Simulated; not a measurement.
# K4O6Te2, PBE: a self-consistent calculation at fixed positions

Program: an electronic-structure code (development build), plane waves with its own PAW datasets. The cell is disordered. It was generated, and needn't be a real material.

## Input

Lengths are in Å, energies in eV and positions fractional. Keys for the starting density, mixing and convergence are left out.

```yaml
crystal:
  lattice:
    - [6.950102, 1.132368, 0.118164]
    - [0.736498, 6.517981, 2.74461]
    - [0.636175, -0.177921, 5.696252]
  atoms:
    - { symbol: K, position: [0.806778, 0.551822, 0.362981] }
    - { symbol: O, position: [0.716819, 0.700236, 0.850673] }
    - { symbol: O, position: [0.346228, 0.117674, 0.471784] }
    - { symbol: O, position: [0.388215, 0.6176, 0.175603] }
    - { symbol: O, position: [0.096448, 0.888759, 0.841908] }
    - { symbol: O, position: [0.744164, 0.183774, 0.687747] }
    - { symbol: O, position: [0.612713, 0.113362, 0.477521] }
    - { symbol: K, position: [0.112543, 0.480158, 0.851154] }
    - { symbol: K, position: [0.468849, 0.00254, 0.000577] }
    - { symbol: Te, position: [0.615688, 0.388358, 0.018392] }
    - { symbol: Te, position: [0.412795, 0.761108, 0.587267] }
    - { symbol: K, position: [0.987849, 0.004314, 0.299335] }
kpoints:
  mp_grid: { grid: [3, 3, 4], shift: [0.0, 0.0, 0.5] }
magnetization:
  spin_polarized: false
scf:
  occupations: { method: fermi_dirac }
  lower_state_search: "off"
hamiltonian:
  pseudopotentials: { kind: paw }
  xc: pbe
basis:
  ecutwfc: 420
```

## Result

- Free energy: -23503.0743 eV per cell, -1958.5895 eV per atom (its zero depends on the PAW datasets)
- Energy extrapolated to zero smearing: -23502.9575 eV per cell
- Valence electrons: 104
- k-points at the start of the run: 18
- Spin: not polarised

Electrons near each atom are the smooth valence density's integral over a sphere (radii in Å: K 1.40, O 0.95, Te 1.40). The spheres may overlap, only waves up to 11 Å⁻¹ are summed, and the values aren't ionic charges.

| Atom | Electrons |
|---|---|
| K 1 | 7.87 |
| O 2 | 5.41 |
| O 3 | 5.35 |
| O 4 | 5.37 |
| O 5 | 5.30 |
| O 6 | 5.32 |
| O 7 | 5.29 |
| K 8 | 7.84 |
| K 9 | 7.89 |
| Te 10 | 13.87 |
| Te 11 | 13.84 |
| K 12 | 7.84 |

Long-wave Fourier components of the smooth valence density, as the integral over the cell of the density times exp(-iG·r), in electrons:

| h k l | d, Å | Re | Im |
|---|---|---|---|
| 1 0 0 | 6.805 | -22.6 | 6.70 |
| 0 1 0 | 6.440 | 0.16 | 6.41 |
| 0 0 1 | 5.333 | 2.32 | 6.56 |
| 1 1 0 | 5.326 | 14.1 | -10.3 |
| 0 1 1 | 5.069 | -20.6 | -4.09 |
| 1 1 1 | 4.546 | 3.71 | 2.34 |
| 1 0 1 | 4.261 | 2.39 | 3.36 |
| 1 -1 0 | 4.219 | -11.4 | -8.10 |
| 1 0 -1 | 4.137 | -2.61 | 4.54 |
| 1 -1 -1 | 3.710 | 13.6 | 1.19 |
| 0 1 -1 | 3.544 | -7.93 | -4.61 |
| 2 0 0 | 3.402 | 5.41 | -2.04 |
| 2 1 0 | 3.341 | -3.32 | 11.1 |
| 1 2 1 | 3.335 | -12.4 | -4.39 |

This state isn't known to be the ground state.
